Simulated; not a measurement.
# Hf4Ge4Te16, r2SCAN: a self-consistent calculation at fixed positions

Program: an electronic-structure code (development build), plane waves with its own PAW datasets. The cell is a slab in vacuum. It was generated, and needn't be a real material.

## Input

Lengths are in Å, energies in eV and positions fractional. Keys for the starting density, mixing and convergence are left out.

```yaml
crystal:
  lattice:
    - [10.462762, 0.0, 0.0]
    - [-0.834128, 9.478224, 0.0]
    - [0.0, 0.0, 16.244446]
  atoms:
    - { symbol: Hf, position: [0.786622, 0.570943, 0.101641] }
    - { symbol: Hf, position: [0.799713, 0.330857, 0.307911] }
    - { symbol: Hf, position: [0.277916, 0.200259, 0.094467] }
    - { symbol: Hf, position: [0.292542, 0.957991, 0.291047] }
    - { symbol: Ge, position: [0.467163, 0.360348, 0.166934] }
    - { symbol: Ge, position: [0.493199, 0.121521, 0.356539] }
    - { symbol: Ge, position: [0.959917, 0.41421, 0.035676] }
    - { symbol: Ge, position: [0.977958, 0.171499, 0.236255] }
    - { symbol: Te, position: [0.754654, 0.862795, 0.093477] }
    - { symbol: Te, position: [0.771746, 0.633522, 0.288912] }
    - { symbol: Te, position: [0.243916, 0.910916, 0.113885] }
    - { symbol: Te, position: [0.265938, 0.676415, 0.304328] }
    - { symbol: Te, position: [0.963679, 0.749762, 0.038925] }
    - { symbol: Te, position: [0.981932, 0.520529, 0.236843] }
    - { symbol: Te, position: [0.483894, 0.016694, 0.155871] }
    - { symbol: Te, position: [0.489909, 0.787907, 0.363279] }
    - { symbol: Te, position: [0.706985, 0.284018, 0.125986] }
    - { symbol: Te, position: [0.726243, 0.055625, 0.329461] }
    - { symbol: Te, position: [0.210304, 0.475248, 0.07612] }
    - { symbol: Te, position: [0.222759, 0.25214, 0.258952] }
    - { symbol: Te, position: [0.998492, 0.148022, 0.076985] }
    - { symbol: Te, position: [0.02373, 0.926161, 0.270654] }
    - { symbol: Te, position: [0.506924, 0.617853, 0.132188] }
    - { symbol: Te, position: [0.524004, 0.380417, 0.327631] }
kpoints:
  mp_grid: { grid: [2, 2, 1], shift: [0.0, 0.5, 0.0] }
magnetization:
  spin_polarized: false
scf:
  occupations: { method: gaussian, width: 0.0406 }
  lower_state_search: "off"
hamiltonian:
  pseudopotentials: { kind: paw }
  xc: r2scan
basis:
  ecutwfc: 500
```

## Result

- Free energy: -192061.8076 eV per cell, -8002.5753 eV per atom (its zero depends on the PAW datasets)
- Energy extrapolated to zero smearing: -192061.8076 eV per cell
- Valence electrons: 416
- k-points at the start of the run: 2
- Spin: not polarised

Electrons near each atom are the smooth valence density's integral over a sphere (radii in Å: Hf 1.40, Ge 1.40, Te 1.40). The spheres may overlap, only waves up to 11 Å⁻¹ are summed, and the values aren't ionic charges.

| Atom | Electrons |
|---|---|
| Hf 1 | 24.02 |
| Hf 2 | 23.93 |
| Hf 3 | 23.99 |
| Hf 4 | 23.98 |
| Ge 5 | 13.03 |
| Ge 6 | 12.93 |
| Ge 7 | 12.79 |
| Ge 8 | 13.08 |
| Te 9 | 14.14 |
| Te 10 | 14.12 |
| Te 11 | 14.19 |
| Te 12 | 14.20 |
| Te 13 | 14.24 |
| Te 14 | 14.20 |
| Te 15 | 14.13 |
| Te 16 | 14.13 |
| Te 17 | 14.19 |
| Te 18 | 14.21 |
| Te 19 | 14.15 |
| Te 20 | 14.26 |
| Te 21 | 14.20 |
| Te 22 | 14.24 |
| Te 23 | 14.16 |
| Te 24 | 14.24 |

Long-wave Fourier components of the smooth valence density, as its integral over the cell times exp(-iG·r), in electrons:

| h k l | d, Å | Re | Im |
|---|---|---|---|
| 0 0 1 | 16.244 | 101 | -307 |
| 1 0 0 | 10.422 | 3.34 | 4.65 |
| 0 1 0 | 9.478 | -1.27 | -34.2 |
| 1 0 1 | 8.772 | 43.3 | 7.13 |
| 1 0 -1 | 8.772 | 41.5 | -15.1 |
| 0 1 1 | 8.187 | -55.9 | -15.5 |
| 0 1 -1 | 8.187 | 5.61 | -0.90 |
| 0 0 2 | 8.122 | -89.5 | -68.0 |
| 1 -1 0 | 7.340 | -10.4 | -50.2 |
| 1 1 0 | 6.725 | -20.7 | -50.1 |
| 1 -1 1 | 6.689 | -5.51 | -2.03 |
| 1 -1 -1 | 6.689 | 76.6 | -29.8 |
| 1 0 2 | 6.407 | 8.77 | -18.7 |
| 1 0 -2 | 6.407 | 26.2 | 31.7 |

This state isn't known to be the ground state.
